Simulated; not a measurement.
# Ho3Ag3Ge3, PBE: a self-consistent calculation at fixed positions

Program: an electronic-structure code (development build), plane waves with its own PAW datasets. The cell is disordered. It was generated, and needn't be a real material.

## Input

Lengths are in Å, energies in eV and positions fractional. Keys for the starting density, mixing and convergence are left out.

```yaml
crystal:
  lattice:
    - [6.103672, -0.589338, 0.54184]
    - [0.128999, 5.19966, 0.905679]
    - [0.52494, -1.797187, 6.273457]
  atoms:
    - { symbol: Ho, position: [0.148794, 0.102301, 0.721372] }
    - { symbol: Ho, position: [0.217949, 0.578221, 0.079858] }
    - { symbol: Ho, position: [0.707007, 0.708462, 0.788784] }
    - { symbol: Ag, position: [0.75234, 0.276223, 0.04829] }
    - { symbol: Ag, position: [0.694221, 0.178132, 0.560213] }
    - { symbol: Ag, position: [0.760458, 0.719925, 0.318086] }
    - { symbol: Ge, position: [0.138407, 0.582761, 0.5338] }
    - { symbol: Ge, position: [0.056358, 0.083606, 0.206116] }
    - { symbol: Ge, position: [0.402313, 0.271934, 0.340363] }
kpoints:
  mp_grid: { grid: [3, 4, 3], shift: [0.5, 0.5, 0.5] }
magnetization:
  spin_polarized: false
scf:
  occupations: { method: fermi_dirac }
  lower_state_search: "off"
hamiltonian:
  pseudopotentials: { kind: paw }
  xc: pbe
basis:
  ecutwfc: 420
```

## Result

- Free energy: -69608.4672 eV per cell, -7734.2741 eV per atom (its zero depends on the PAW datasets)
- Energy extrapolated to zero smearing: -69607.4559 eV per cell
- Valence electrons: 162
- k-points at the start of the run: 18
- Spin: not polarised

Electrons near each atom are the smooth valence density's integral over a sphere (radii in Å: Ho 1.40, Ag 1.40, Ge 1.40). The spheres may overlap, only waves up to 11 Å⁻¹ are summed, and the values aren't ionic charges.

| Atom | Electrons |
|---|---|
| Ho 1 | 18.99 |
| Ho 2 | 19.00 |
| Ho 3 | 18.95 |
| Ag 4 | 18.18 |
| Ag 5 | 18.10 |
| Ag 6 | 18.10 |
| Ge 7 | 12.99 |
| Ge 8 | 13.00 |
| Ge 9 | 13.07 |

Long-wave Fourier components of the smooth valence density, as its integral over the cell times exp(-iG·r), in electrons:

| h k l | d, Å | Re | Im |
|---|---|---|---|
| 0 0 1 | 6.398 | -5.05 | -7.25 |
| 1 0 0 | 6.040 | 14.9 | 13.6 |
| 0 1 0 | 5.247 | -6.33 | -12.2 |
| 1 0 1 | 4.866 | 1.11 | -2.15 |
| 0 1 -1 | 4.262 | -6.47 | -8.00 |
| 1 0 -1 | 4.034 | 9.85 | -1.90 |
| 1 -1 0 | 4.034 | 13.9 | 0.82 |
| 1 1 0 | 3.892 | 0.90 | 9.76 |
| 0 1 1 | 3.880 | -13.5 | 14.1 |
| 1 -1 1 | 3.764 | -4.97 | 12.3 |
| 1 1 1 | 3.400 | 37.0 | -20.0 |
| 1 1 -1 | 3.256 | -3.82 | -9.25 |
| 0 0 2 | 3.199 | -10.0 | -17.4 |
| 1 -1 -1 | 3.144 | -3.95 | 7.98 |

This state isn't known to be the ground state.
